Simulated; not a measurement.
# O2, revPBE: a self-consistent calculation at fixed positions

Program: an electronic-structure code (development build), plane waves with its own PAW datasets. The system is an isolated atom, molecule or cluster in a periodic box.

## Input

Lengths are in Å, energies in eV and positions fractional. Keys for the starting density, mixing and convergence are left out.

```yaml
crystal:
  lattice:
    - [10.572126, 0.0, 0.0]
    - [0.0, 11.347385, 0.0]
    - [0.0, 0.0, 11.954765]
  atoms:
    - { symbol: O, position: [0.167598, 0.265578, 0.833533] }
    - { symbol: O, position: [0.253096, 0.311645, 0.878735] }
kpoints:
  mp_grid: { grid: [1, 1, 1], shift: [0.0, 0.0, 0.0] }
magnetization:
  spin_polarized: false
scf:
  occupations: { method: fermi_dirac }
  lower_state_search: "off"
hamiltonian:
  pseudopotentials: { kind: paw }
  xc: revpbe
basis:
  ecutwfc: 420
```

## Result

- Free energy: -1131.9125 eV per cell, -565.9563 eV per atom (its zero depends on the PAW datasets)
- Energy extrapolated to zero smearing: -1131.7739 eV per cell
- Valence electrons: 12
- k-points at the start of the run: 1
- Spin: not polarised

Electrons near each atom are the smooth valence density's integral over a sphere (radii in Å: O 0.95). The spheres may overlap, only waves up to 11 Å⁻¹ are summed, and the values aren't ionic charges.

| Atom | Electrons |
|---|---|
| O 1 | 6.01 |
| O 2 | 6.01 |

Long-wave Fourier components of the smooth valence density, as its integral over the cell times exp(-iG·r), in electrons:

| h k l | d, Å | Re | Im |
|---|---|---|---|
| 0 0 1 | 11.955 | 7.17 | 9.11 |
| 0 1 0 | 11.347 | -2.78 | -11.2 |
| 1 0 0 | 10.572 | 2.76 | -10.9 |
| 0 1 1 | 8.230 | 6.72 | -8.63 |
| 0 1 -1 | 8.230 | -10.4 | -4.70 |
| 1 0 1 | 7.920 | 9.50 | -4.22 |
| 1 0 -1 | 7.920 | -6.87 | -8.94 |
| 1 1 0 | 7.735 | -10.4 | -0.07 |
| 1 -1 0 | 7.735 | 9.92 | 5.31 |
| 1 1 1 | 6.494 | -5.74 | -7.39 |
| 1 1 -1 | 6.494 | -6.65 | 8.33 |
| 1 -1 1 | 6.494 | 1.86 | 10.5 |
| 1 -1 -1 | 6.494 | 10.1 | -4.44 |
| 0 0 2 | 5.977 | -2.46 | 10.2 |

This state isn't known to be the ground state.
